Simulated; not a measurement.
# Bi4Pt6S4, r2SCAN: a self-consistent calculation at fixed positions

Program: an electronic-structure code (development build), plane waves with its own PAW datasets. The cell is a known structure type with other elements put in, at an estimated volume, with no exact symmetry. It was generated, and needn't be a real material.

## Input

Lengths are in Å, energies in eV and positions fractional. Keys for the starting density, mixing and convergence are left out.

```yaml
crystal:
  lattice:
    - [-4.23060274, 4.26835078, 4.29675309]
    - [4.26190562, -4.26452324, 4.32422945]
    - [4.26607292, 4.29999444, -4.29292657]
  atoms:
    - { symbol: Bi, position: [0.50808, 0.020652, 0.512798] }
    - { symbol: Bi, position: [0.975126, 0.969915, 0.004085] }
    - { symbol: Bi, position: [0.000545, 0.492326, 0.495181] }
    - { symbol: Bi, position: [0.495831, 0.510288, 0.004024] }
    - { symbol: Pt, position: [0.254722, 0.548741, 0.342279] }
    - { symbol: Pt, position: [0.735474, 0.933073, 0.23744] }
    - { symbol: Pt, position: [0.296819, 0.2316, 0.499302] }
    - { symbol: Pt, position: [0.20386, 0.747418, 0.973859] }
    - { symbol: Pt, position: [0.534911, 0.275452, 0.243211] }
    - { symbol: Pt, position: [0.978663, 0.224039, 0.791703] }
    - { symbol: S, position: [0.948024, 0.475564, 0.948197] }
    - { symbol: S, position: [0.999843, 0.989657, 0.544761] }
    - { symbol: S, position: [0.527021, 0.541418, 0.55531] }
    - { symbol: S, position: [0.468006, 0.991452, 0.914238] }
kpoints:
  mp_grid: { grid: [3, 3, 3], shift: [0.5, 0.5, 0.5] }
magnetization:
  spin_polarized: false
scf:
  occupations: { method: fermi_dirac, width: 0.0108 }
  lower_state_search: "off"
hamiltonian:
  pseudopotentials: { kind: paw }
  xc: r2scan
basis:
  ecutwfc: 500
```

## Result

- Free energy: -128489.0173 eV per cell, -9177.7869 eV per atom (its zero depends on the PAW datasets)
- Energy extrapolated to zero smearing: -128489.0149 eV per cell
- Valence electrons: 192
- k-points at the start of the run: 14
- Spin: not polarised

Electrons near each atom are the smooth valence density's integral over a sphere (radii in Å: Bi 1.40, Pt 1.40, S 1.32). The spheres may overlap, only waves up to 11 Å⁻¹ are summed, and the values aren't ionic charges.

| Atom | Electrons |
|---|---|
| Bi 1 | 12.80 |
| Bi 2 | 12.72 |
| Bi 3 | 12.81 |
| Bi 4 | 12.75 |
| Pt 5 | 17.22 |
| Pt 6 | 17.07 |
| Pt 7 | 17.22 |
| Pt 8 | 17.17 |
| Pt 9 | 16.96 |
| Pt 10 | 17.68 |
| S 11 | 6.16 |
| S 12 | 5.70 |
| S 13 | 5.80 |
| S 14 | 5.30 |

Long-wave Fourier components of the smooth valence density, as its integral over the cell times exp(-iG·r), in electrons:

| h k l | d, Å | Re | Im |
|---|---|---|---|
| 0 1 0 | 6.085 | 0.93 | -17.8 |
| 1 0 0 | 6.080 | -1.97 | -21.1 |
| 0 1 -1 | 6.075 | 0.13 | 22.5 |
| 0 0 1 | 6.069 | -3.24 | -19.9 |
| 1 0 -1 | 6.041 | 6.41 | -18.7 |
| 1 -1 0 | 6.019 | -0.37 | 18.4 |
| 1 1 -1 | 4.310 | 2.88 | -9.18 |
| 1 -1 1 | 4.284 | 2.17 | -6.03 |
| 1 -1 -1 | 4.264 | 5.89 | 2.46 |
| 1 1 0 | 3.524 | 5.65 | 28.6 |
| 1 0 1 | 3.514 | 14.6 | 33.2 |
| 0 2 -1 | 3.512 | -20.2 | 25.8 |
| 0 1 1 | 3.509 | 11.2 | 25.6 |
| 1 1 -2 | 3.505 | -1.40 | -10.9 |

This state isn't known to be the ground state.
